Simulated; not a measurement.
# Cl2Ag5S4P, a composed functional: a self-consistent calculation at fixed positions

Program: an electronic-structure code (development build), plane waves with its own PAW datasets. The cell matches entry 1509917 of the Crystallography Open Database, at 1.014 times its volume per atom.

## Input

Lengths are in Å, energies in eV and positions fractional. Keys for the starting density, mixing and convergence are left out.

```yaml
crystal:
  lattice:
    - [-7.443342, 0.0, 0.0]
    - [0.0, 0.0, 6.287007]
    - [0.0, 5.597325, 3.143503]
  atoms:
    - { symbol: Cl, position: [0.5, 0.29, 0.6536] }
    - { symbol: Cl, position: [0.5, 0.9436, 0.3464] }
    - { symbol: Ag, position: [0.7792, 0.68167, 0.38202] }
    - { symbol: Ag, position: [0.2208, 0.06369, 0.61798] }
    - { symbol: Ag, position: [0.2208, 0.68167, 0.38202] }
    - { symbol: Ag, position: [0.7792, 0.06369, 0.61798] }
    - { symbol: S, position: [0.0, 0.11184, 0.29612] }
    - { symbol: S, position: [0.0, 0.40796, 0.70388] }
    - { symbol: Ag, position: [0.5, 0.40207, 0.0] }
    - { symbol: S, position: [0.7723, 0.6499, 0.0] }
    - { symbol: S, position: [0.2277, 0.6499, 0.0] }
    - { symbol: P, position: [0.0, 0.4602, 0.0] }
kpoints:
  mp_grid: { grid: [3, 4, 3], shift: [0.0, 0.5, 0.5] }
magnetization:
  spin_polarized: false
scf:
  occupations: { method: gaussian, width: 0.1611 }
  lower_state_search: "off"
hamiltonian:
  pseudopotentials: { kind: paw }
  xc: { exchange: r2scan, correlation: pbe }
basis:
  ecutwfc: 500
```

## Result

- Free energy: -44572.7490 eV per cell, -3714.3958 eV per atom (its zero depends on the PAW datasets)
- Energy extrapolated to zero smearing: -44572.7490 eV per cell
- Valence electrons: 138
- k-points at the start of the run: 12
- Spin: not polarised

Electrons near each atom are the smooth valence density's integral over a sphere (radii in Å: Cl 1.28, Ag 1.40, S 1.32, P 1.39). The spheres may overlap, only waves up to 11 Å⁻¹ are summed, and the values aren't ionic charges.

| Atom | Electrons |
|---|---|
| Cl 1 | 6.26 |
| Cl 2 | 6.26 |
| Ag 3 | 17.96 |
| Ag 4 | 17.96 |
| Ag 5 | 17.96 |
| Ag 6 | 17.96 |
| S 7 | 5.49 |
| S 8 | 5.49 |
| Ag 9 | 17.95 |
| S 10 | 5.52 |
| S 11 | 5.52 |
| P 12 | 5.39 |

Long-wave Fourier components of the smooth valence density, as its integral over the cell times exp(-iG·r), in electrons:

| h k l | d, Å | Re | Im |
|---|---|---|---|
| 1 0 0 | 7.443 | -1.28 | 0.00 |
| 0 0 1 | 5.597 | -28.8 | 0.00 |
| 0 1 0 | 5.482 | -2.07 | 5.18 |
| 0 1 1 | 5.482 | -2.07 | 5.18 |
| 1 0 1 | 4.474 | -16.3 | 0.00 |
| 1 0 -1 | 4.474 | -16.3 | 0.00 |
| 1 1 0 | 4.414 | 8.24 | 10.4 |
| 1 1 1 | 4.414 | 8.24 | 10.4 |
| 1 -1 0 | 4.414 | 8.24 | -10.4 |
| 1 -1 -1 | 4.414 | 8.24 | -10.4 |
| 2 0 0 | 3.722 | -27.7 | 0.00 |
| 0 1 2 | 3.209 | -54.4 | -27.0 |
| 0 1 -1 | 3.209 | -54.4 | -27.0 |
| 0 2 1 | 3.143 | -2.08 | 53.4 |

This state isn't known to be the ground state.
